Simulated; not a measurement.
# Ga2Ca2, PBE: a self-consistent calculation at fixed positions

Program: an electronic-structure code (development build), plane waves with its own PAW datasets. The cell is a known structure type with other elements put in, at an estimated volume, with no exact symmetry. It was generated, and needn't be a real material.

## Input

Lengths are in Å, energies in eV and positions fractional. Keys for the starting density, mixing and convergence are left out.

```yaml
crystal:
  lattice:
    - [4.57442284, -0.05125535, -0.04266288]
    - [2.34746756, -5.40416814, 0.01528117]
    - [0.03735984, 0.02727289, -4.06290757]
  atoms:
    - { symbol: Ga, position: [0.34336, 0.2107, 0.788777] }
    - { symbol: Ga, position: [0.522119, 0.877166, 0.239177] }
    - { symbol: Ca, position: [0.127113, 0.741008, 0.722631] }
    - { symbol: Ca, position: [0.831892, 0.298973, 0.301072] }
kpoints:
  mp_grid: { grid: [4, 4, 5], shift: [0.5, 0.5, 0.0] }
magnetization:
  spin_polarized: false
scf:
  occupations: { method: fermi_dirac }
  lower_state_search: "off"
hamiltonian:
  pseudopotentials: { kind: paw }
  xc: pbe
basis:
  ecutwfc: 420
```

## Result

- Free energy: -11201.3117 eV per cell, -2800.3279 eV per atom (its zero depends on the PAW datasets)
- Energy extrapolated to zero smearing: -11201.2684 eV per cell
- Valence electrons: 46
- k-points at the start of the run: 40
- Spin: not polarised

Electrons near each atom are the smooth valence density's integral over a sphere (radii in Å: Ga 1.40, Ca 1.40). The spheres may overlap, only waves up to 11 Å⁻¹ are summed, and the values aren't ionic charges.

| Atom | Electrons |
|---|---|
| Ga 1 | 12.04 |
| Ga 2 | 12.00 |
| Ca 3 | 8.45 |
| Ca 4 | 8.48 |

Long-wave Fourier components of the smooth valence density, as its integral over the cell times exp(-iG·r), in electrons:

| h k l | d, Å | Re | Im |
|---|---|---|---|
| 0 1 0 | 5.377 | 8.14 | -2.77 |
| 1 1 0 | 4.243 | -8.99 | -2.74 |
| 1 0 0 | 4.175 | -7.95 | -6.29 |
| 0 0 1 | 4.062 | -0.09 | -0.03 |
| 0 1 -1 | 3.263 | -2.68 | 2.18 |
| 0 1 1 | 3.220 | 6.00 | -4.18 |
| 1 1 1 | 2.952 | -20.4 | 0.04 |
| 1 0 1 | 2.945 | 13.7 | 2.74 |
| 1 1 -1 | 2.917 | 11.6 | 1.84 |
| 1 0 -1 | 2.879 | -19.9 | -7.72 |
| 1 2 0 | 2.853 | -9.55 | 1.16 |
| 1 -1 0 | 2.791 | -8.55 | -1.93 |
| 0 2 0 | 2.689 | -16.5 | 6.89 |
| 1 2 1 | 2.335 | -17.6 | 3.83 |

This state isn't known to be the ground state.
